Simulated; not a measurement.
# O2, a composed functional: a self-consistent calculation at fixed positions

Program: an electronic-structure code (development build), plane waves with its own PAW datasets. The system is an isolated atom, molecule or cluster in a periodic box.

## Input

Lengths are in Å, energies in eV and positions fractional. Keys for the starting density, mixing and convergence are left out.

```yaml
crystal:
  lattice:
    - [9.321936, 0.0, 0.0]
    - [0.0, 8.732214, 0.0]
    - [0.0, 0.0, 10.611199]
  atoms:
    - { symbol: O, position: [0.055659, 0.757556, 0.971253] }
    - { symbol: O, position: [0.945715, 0.810068, 0.90672] }
kpoints:
  mp_grid: { grid: [1, 1, 1], shift: [0.0, 0.0, 0.0] }
magnetization:
  spin_polarized: false
scf:
  occupations: { method: gaussian, width: 0.0621 }
  lower_state_search: "off"
hamiltonian:
  pseudopotentials: { kind: paw }
  xc:
    exchange: { pbe: { weight: 1.0, kappa: 0.548, mu: 0.1016 } }
    correlation: pbe
basis:
  ecutwfc: 420
```

## Result

- Free energy: -1107.7761 eV per cell, -553.8880 eV per atom (its zero depends on the PAW datasets)
- Energy extrapolated to zero smearing: -1107.7410 eV per cell
- Valence electrons: 12
- k-points at the start of the run: 1
- Spin: not polarised

Electrons near each atom are the smooth valence density's integral over a sphere (radii in Å: O 0.95). The spheres may overlap, only waves up to 11 Å⁻¹ are summed, and the values aren't ionic charges.

| Atom | Electrons |
|---|---|
| O 1 | 5.58 |
| O 2 | 5.58 |

Long-wave Fourier components of the smooth valence density, as its integral over the cell times exp(-iG·r), in electrons:

| h k l | d, Å | Re | Im |
|---|---|---|---|
| 0 0 1 | 10.611 | 10.6 | 4.26 |
| 1 0 0 | 9.322 | 10.8 | -0.05 |
| 0 1 0 | 8.732 | 2.39 | 11.1 |
| 1 0 1 | 7.003 | 8.86 | 3.53 |
| 1 0 -1 | 7.003 | 10.2 | -4.18 |
| 0 1 1 | 6.743 | -1.89 | 10.9 |
| 0 1 -1 | 6.743 | 5.82 | 8.59 |
| 1 1 0 | 6.373 | 2.33 | 10.6 |
| 1 -1 0 | 6.373 | 1.99 | -9.41 |
| 1 1 1 | 5.463 | -1.64 | 9.78 |
| 1 1 -1 | 5.463 | 6.04 | 8.82 |
| 1 -1 1 | 5.463 | 4.50 | -6.70 |
| 1 -1 -1 | 5.463 | -1.78 | -10.0 |
| 0 0 2 | 5.306 | 7.03 | 6.77 |

This state isn't known to be the ground state.
